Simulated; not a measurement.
# NiF2, a composed functional: a self-consistent calculation at fixed positions

Program: an electronic-structure code (development build), plane waves with its own PAW datasets. The cell is a known structure type with other elements put in, at an estimated volume. It was generated, and needn't be a real material.

## Input

Lengths are in Å, energies in eV and positions fractional. Keys for the starting density, mixing and convergence are left out.

```yaml
crystal:
  lattice:
    - [0.0, 2.395847, 2.395847]
    - [2.395847, 0.0, 2.395847]
    - [2.395847, 2.395847, 0.0]
  atoms:
    - { symbol: Ni, position: [0.0, 0.0, 0.0], spin: 2.0 }
    - { symbol: F, position: [0.25, 0.25, 0.25] }
    - { symbol: F, position: [0.75, 0.75, 0.75] }
kpoints:
  mp_grid: { grid: [4, 4, 4], shift: [0, 0, 0] }
magnetization:
  spin_polarized: true
scf:
  occupations: { method: fermi_dirac }
hamiltonian:
  pseudopotentials: { kind: paw }
  xc: { preset: r2scan0, exx: 0.086 }
basis:
  ecutwfc: 500
```

## Result

The hybrid ran on the mesh above. Its free energy and density were then corrected to a 6×6×6 mesh, by adding the change that an r2SCAN run showed between the two meshes.

- Free energy: -7463.7908 eV per cell, -2487.9303 eV per atom (its zero depends on the PAW datasets)
- Valence electrons: 32
- Spin: collinear
- Total spin moment of the cell: about 2.0 μB

Electrons near each atom are the smooth valence density's integral over a sphere (radii in Å: Ni 1.38, F 0.96). The spheres may overlap, only waves up to 11 Å⁻¹ are summed, and the values aren't ionic charges. The spin moments are the program's own, from other spheres that don't overlap.

| Atom | Electrons | Spin moment, μB |
|---|---|---|
| Ni 1 | 17.43 | 1.78 |
| F 2 | 6.82 | 0.08 |
| F 3 | 6.82 | 0.08 |

Long-wave Fourier components of the smooth valence density, as its integral over the cell times exp(-iG·r), in electrons:

| h k l | d, Å | Re | Im |
|---|---|---|---|
| 0 0 1 | 2.767 | 12.9 | 0.00 |
| 0 1 0 | 2.767 | 12.9 | 0.00 |
| 1 0 0 | 2.767 | 12.9 | 0.00 |
| 1 1 1 | 2.767 | 12.9 | 0.00 |
| 0 1 1 | 2.396 | 2.39 | 0.00 |
| 1 0 1 | 2.396 | 2.39 | 0.00 |
| 1 1 0 | 2.396 | 2.39 | 0.00 |
| 0 1 -1 | 1.694 | 15.6 | 0.00 |
| 1 0 -1 | 1.694 | 15.6 | 0.00 |
| 1 1 2 | 1.694 | 15.6 | 0.00 |
| 1 2 1 | 1.694 | 15.6 | 0.00 |
| 1 -1 0 | 1.694 | 15.6 | 0.00 |
| 2 1 1 | 1.694 | 15.6 | 0.00 |
| 0 1 2 | 1.445 | 7.56 | 0.00 |

This state isn't known to be the ground state.
